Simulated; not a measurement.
# HfLi2F5, a composed functional: a self-consistent calculation at fixed positions

Program: an electronic-structure code (development build), plane waves with its own PAW datasets. The cell is a crystal's, with a point defect. It was generated, and needn't be a real material.

## Input

Lengths are in Å, energies in eV and positions fractional. Keys for the starting density, mixing and convergence are left out.

```yaml
crystal:
  lattice:
    - [2.532771, 4.421445, 0.022307]
    - [-2.591977, 4.455628, 0.033322]
    - [-0.010284, 0.029988, 4.735127]
  atoms:
    - { symbol: Hf, position: [0.969185, 0.996433, 0.984862] }
    - { symbol: Li, position: [0.330251, 0.349581, 0.512439] }
    - { symbol: Li, position: [0.66568, 0.647419, 0.503526] }
    - { symbol: F, position: [0.026241, 0.344256, 0.257858] }
    - { symbol: F, position: [0.679301, 0.009652, 0.236921] }
    - { symbol: F, position: [0.658072, 0.347954, 0.754136] }
    - { symbol: F, position: [0.309847, 0.008153, 0.738298] }
    - { symbol: F, position: [0.96848, 0.690104, 0.749136] }
kpoints:
  mp_grid: { grid: [4, 4, 4], shift: [0.0, 0.0, 0.0] }
magnetization:
  spin_polarized: false
scf:
  occupations: { method: fermi_dirac }
  lower_state_search: "off"
hamiltonian:
  pseudopotentials: { kind: paw }
  xc: { exchange: r2scan, correlation: pbe }
total_charge: 1
basis:
  ecutwfc: 500
```

## Result

- Free energy: -20208.0726 eV per cell, -2526.0091 eV per atom (its zero depends on the PAW datasets)
- Energy extrapolated to zero smearing: -20208.0726 eV per cell
- Valence electrons: 66
- k-points at the start of the run: 36
- Spin: not polarised

Electrons near each atom are the smooth valence density's integral over a sphere (radii in Å: Hf 1.40, Li 1.40, F 0.96). The spheres may overlap, only waves up to 11 Å⁻¹ are summed, and the values aren't ionic charges.

| Atom | Electrons |
|---|---|
| Hf 1 | 24.10 |
| Li 2 | 2.94 |
| Li 3 | 2.94 |
| F 4 | 6.71 |
| F 5 | 6.82 |
| F 6 | 6.76 |
| F 7 | 6.74 |
| F 8 | 6.78 |

Long-wave Fourier components of the smooth valence density, as its integral over the cell times exp(-iG·r), in electrons:

| h k l | d, Å | Re | Im |
|---|---|---|---|
| 0 0 1 | 4.735 | 16.5 | 8.87 |
| 0 1 0 | 4.464 | 21.4 | -5.08 |
| 1 1 0 | 4.438 | 11.7 | 4.85 |
| 1 0 0 | 4.412 | 22.2 | 9.40 |
| 0 1 1 | 3.264 | 14.7 | -0.06 |
| 1 1 1 | 3.259 | 20.7 | 13.0 |
| 1 0 1 | 3.232 | 22.5 | 3.16 |
| 0 1 -1 | 3.232 | 25.9 | 1.07 |
| 1 0 -1 | 3.224 | 15.4 | 5.78 |
| 1 1 -1 | 3.218 | 18.0 | -3.15 |
| 1 2 0 | 2.577 | 7.49 | 0.87 |
| 1 -1 0 | 2.562 | 9.94 | -2.79 |
| 2 1 0 | 2.548 | 0.62 | 11.1 |
| 0 0 2 | 2.367 | -5.87 | 1.62 |

This state isn't known to be the ground state.
